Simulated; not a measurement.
# ThCl6Cs2, r2SCAN: a self-consistent calculation at fixed positions

Program: an electronic-structure code (development build), plane waves with its own PAW datasets. The cell is strained, with displaced atoms. It was generated, and needn't be a real material.

## Input

Lengths are in Å, energies in eV and positions fractional. Keys for the starting density, mixing and convergence are left out.

```yaml
crystal:
  lattice:
    - [7.698783, -0.01957, -0.038307]
    - [-3.86634, 6.654716, -0.105316]
    - [-0.030378, -0.113976, 5.97068]
  atoms:
    - { symbol: Th, position: [0.018072, 0.014139, 0.001681] }
    - { symbol: Cl, position: [0.178254, 0.828889, 0.257218] }
    - { symbol: Cl, position: [0.173283, 0.353005, 0.264311] }
    - { symbol: Cl, position: [0.641801, 0.828059, 0.260893] }
    - { symbol: Cl, position: [0.814928, 0.170572, 0.753739] }
    - { symbol: Cl, position: [0.368685, 0.187435, 0.752127] }
    - { symbol: Cl, position: [0.826642, 0.649775, 0.746602] }
    - { symbol: Cs, position: [0.327874, 0.665591, 0.746378] }
    - { symbol: Cs, position: [0.661913, 0.330355, 0.256834] }
kpoints:
  mp_grid: { grid: [3, 3, 3], shift: [0.5, 0.0, 0.5] }
magnetization:
  spin_polarized: false
scf:
  occupations: { method: fermi_dirac }
  lower_state_search: "off"
hamiltonian:
  pseudopotentials: { kind: paw }
  xc: r2scan
basis:
  ecutwfc: 500
```

## Result

- Free energy: -31139.3556 eV per cell, -3459.9284 eV per atom (its zero depends on the PAW datasets)
- Energy extrapolated to zero smearing: -31139.3556 eV per cell
- Valence electrons: 72
- k-points at the start of the run: 14
- Spin: not polarised

Electrons near each atom are the smooth valence density's integral over a sphere (radii in Å: Th 1.40, Cl 1.28, Cs 1.40). The spheres may overlap, only waves up to 11 Å⁻¹ are summed, and the values aren't ionic charges.

| Atom | Electrons |
|---|---|
| Th 1 | 8.33 |
| Cl 2 | 6.22 |
| Cl 3 | 6.24 |
| Cl 4 | 6.19 |
| Cl 5 | 6.21 |
| Cl 6 | 6.22 |
| Cl 7 | 6.22 |
| Cs 8 | 6.67 |
| Cs 9 | 6.68 |

Long-wave Fourier components of the smooth valence density, as its integral over the cell times exp(-iG·r), in electrons:

| h k l | d, Å | Re | Im |
|---|---|---|---|
| 1 -1 0 | 6.676 | 4.92 | -0.35 |
| 1 0 0 | 6.645 | 4.78 | -0.76 |
| 0 1 0 | 6.641 | 5.92 | -1.00 |
| 0 0 1 | 5.967 | 6.86 | -0.06 |
| 0 1 -1 | 4.525 | 5.83 | -0.32 |
| 1 0 -1 | 4.502 | 8.35 | -0.35 |
| 1 -1 1 | 4.472 | 8.00 | -0.68 |
| 1 -1 -1 | 4.427 | 4.79 | -0.32 |
| 1 0 1 | 4.380 | 4.65 | -0.72 |
| 0 1 1 | 4.357 | 7.88 | -1.48 |
| 2 -1 0 | 3.849 | 5.56 | -0.49 |
| 1 -2 0 | 3.847 | 5.27 | 0.70 |
| 1 1 0 | 3.829 | 5.32 | 0.27 |
| 2 -2 0 | 3.338 | -11.8 | -0.73 |

This state isn't known to be the ground state.
